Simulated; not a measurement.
# LuMn6Ge6, PBE: a self-consistent calculation at fixed positions

Program: an electronic-structure code (development build), plane waves with its own PAW datasets. The cell is strained, with displaced atoms. It was generated, and needn't be a real material.

## Input

Lengths are in Å, energies in eV and positions fractional. Keys for the starting density, mixing and convergence are left out.

```yaml
crystal:
  lattice:
    - [5.265818, -0.001838, -2.4e-05]
    - [-2.6345, 4.557572, -0.001536]
    - [-3.8e-05, -0.00279, 8.214309]
  atoms:
    - { symbol: Lu, position: [0.996931, 0.017936, 0.988889] }
    - { symbol: Mn, position: [0.497016, 0.940932, 0.208072] }
    - { symbol: Mn, position: [0.51017, 0.478442, 0.252829] }
    - { symbol: Mn, position: [0.053868, 0.546566, 0.265075] }
    - { symbol: Mn, position: [0.999536, 0.476195, 0.727884] }
    - { symbol: Mn, position: [0.49131, 0.465094, 0.760617] }
    - { symbol: Mn, position: [0.466417, 0.96947, 0.747935] }
    - { symbol: Ge, position: [0.269615, 0.675576, 0.504421] }
    - { symbol: Ge, position: [0.608776, 0.331602, 0.474311] }
    - { symbol: Ge, position: [0.354015, 0.694866, 0.985554] }
    - { symbol: Ge, position: [0.646768, 0.359527, 0.998134] }
    - { symbol: Ge, position: [0.887487, 0.964037, 0.359845] }
    - { symbol: Ge, position: [0.974206, 0.995028, 0.688255] }
kpoints:
  mp_grid: { grid: [4, 4, 3], shift: [0.5, 0.5, 0.5] }
magnetization:
  spin_polarized: false
scf:
  occupations: { method: fermi_dirac }
  lower_state_search: "off"
hamiltonian:
  pseudopotentials: { kind: paw }
  xc: pbe
basis:
  ecutwfc: 420
```

## Result

- Free energy: -63893.6099 eV per cell, -4914.8931 eV per atom (its zero depends on the PAW datasets)
- Energy extrapolated to zero smearing: -63893.2698 eV per cell
- Valence electrons: 199
- k-points at the start of the run: 24
- Spin: not polarised

Electrons near each atom are the smooth valence density's integral over a sphere (radii in Å: Lu 1.40, Mn 1.40, Ge 1.40). The spheres may overlap, only waves up to 11 Å⁻¹ are summed, and the values aren't ionic charges.

| Atom | Electrons |
|---|---|
| Lu 1 | 23.00 |
| Mn 2 | 15.08 |
| Mn 3 | 14.96 |
| Mn 4 | 14.79 |
| Mn 5 | 14.80 |
| Mn 6 | 14.80 |
| Mn 7 | 14.80 |
| Ge 8 | 13.31 |
| Ge 9 | 13.15 |
| Ge 10 | 13.46 |
| Ge 11 | 13.26 |
| Ge 12 | 12.95 |
| Ge 13 | 13.13 |

Long-wave Fourier components of the smooth valence density, as its integral over the cell times exp(-iG·r), in electrons:

| h k l | d, Å | Re | Im |
|---|---|---|---|
| 0 0 1 | 8.214 | 11.1 | 3.65 |
| 1 -1 0 | 4.561 | -2.96 | 5.13 |
| 1 0 0 | 4.558 | -9.21 | -1.29 |
| 0 1 0 | 4.557 | -4.00 | 7.17 |
| 0 0 2 | 4.107 | -17.0 | 5.76 |
| 1 -1 1 | 3.988 | 14.6 | 5.13 |
| 1 -1 -1 | 3.987 | 9.80 | 0.06 |
| 1 0 -1 | 3.986 | -5.53 | -6.61 |
| 0 1 -1 | 3.986 | 5.78 | -6.06 |
| 1 0 1 | 3.985 | 5.90 | 5.81 |
| 0 1 1 | 3.983 | 20.3 | 2.94 |
| 1 -1 2 | 3.053 | 11.0 | 5.33 |
| 0 1 -2 | 3.052 | 10.2 | -0.39 |
| 1 0 -2 | 3.052 | 15.1 | -2.15 |

This state isn't known to be the ground state.
